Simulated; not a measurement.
# Dy2O2Cl2, HSE06: a self-consistent calculation at fixed positions

Program: an electronic-structure code (development build), plane waves with its own PAW datasets. The cell is a known structure type with other elements put in, at an estimated volume. It was generated, and needn't be a real material.

## Input

Lengths are in Å, energies in eV and positions fractional. Keys for the starting density, mixing and convergence are left out.

```yaml
crystal:
  lattice:
    - [3.887855, 0.0, 0.0]
    - [0.0, 3.887855, 0.0]
    - [0.0, 0.0, 7.374052]
  atoms:
    - { symbol: Dy, position: [0.0, 0.5, 0.16] }
    - { symbol: Dy, position: [0.5, 0.0, 0.84] }
    - { symbol: O, position: [0.0, 0.0, 0.0] }
    - { symbol: O, position: [0.5, 0.5, 0.0] }
    - { symbol: Cl, position: [0.0, 0.5, 0.64] }
    - { symbol: Cl, position: [0.5, 0.0, 0.36] }
kpoints:
  mp_grid: { grid: [3, 3, 1], shift: [0, 0, 0] }
magnetization:
  spin_polarized: false
scf:
  occupations: { method: fermi_dirac }
hamiltonian:
  pseudopotentials: { kind: paw }
  xc: hse06
basis:
  ecutwfc: 420
```

## Result

The hybrid ran on the mesh above. Its free energy and density were then corrected to a 5×5×3 mesh, by adding the change that a PBE run showed between the two meshes.

- Free energy: -24506.9615 eV per cell, -4084.4936 eV per atom (its zero depends on the PAW datasets)
- Valence electrons: 66
- Spin: not polarised

Electrons near each atom are the smooth valence density's integral over a sphere (radii in Å: Dy 1.40, O 0.95, Cl 1.28). The spheres may overlap, only waves up to 11 Å⁻¹ are summed, and the values aren't ionic charges.

| Atom | Electrons |
|---|---|
| Dy 1 | 17.75 |
| Dy 2 | 17.75 |
| O 3 | 5.76 |
| O 4 | 5.76 |
| Cl 5 | 6.24 |
| Cl 6 | 6.24 |

Long-wave Fourier components of the smooth valence density, as its integral over the cell times exp(-iG·r), in electrons:

| h k l | d, Å | Re | Im |
|---|---|---|---|
| 0 0 1 | 7.374 | 22.9 | 0.00 |
| 0 0 2 | 3.687 | -3.45 | 0.00 |
| 0 1 1 | 3.439 | 0.00 | 16.5 |
| 0 1 -1 | 3.439 | 0.00 | -16.5 |
| 1 0 1 | 3.439 | 0.00 | -16.5 |
| 1 0 -1 | 3.439 | 0.00 | 16.5 |
| 1 1 0 | 2.749 | -21.0 | 0.00 |
| 1 -1 0 | 2.749 | -21.0 | 0.00 |
| 0 1 2 | 2.675 | 0.00 | 26.7 |
| 0 1 -2 | 2.675 | 0.00 | -26.6 |
| 1 0 2 | 2.675 | 0.00 | -26.7 |
| 1 0 -2 | 2.675 | 0.00 | 26.6 |
| 1 1 1 | 2.576 | -0.36 | 0.00 |
| 1 1 -1 | 2.576 | -0.28 | 0.00 |

A later search on this cell and these settings reached a lower state, so the state above isn't the ground state.
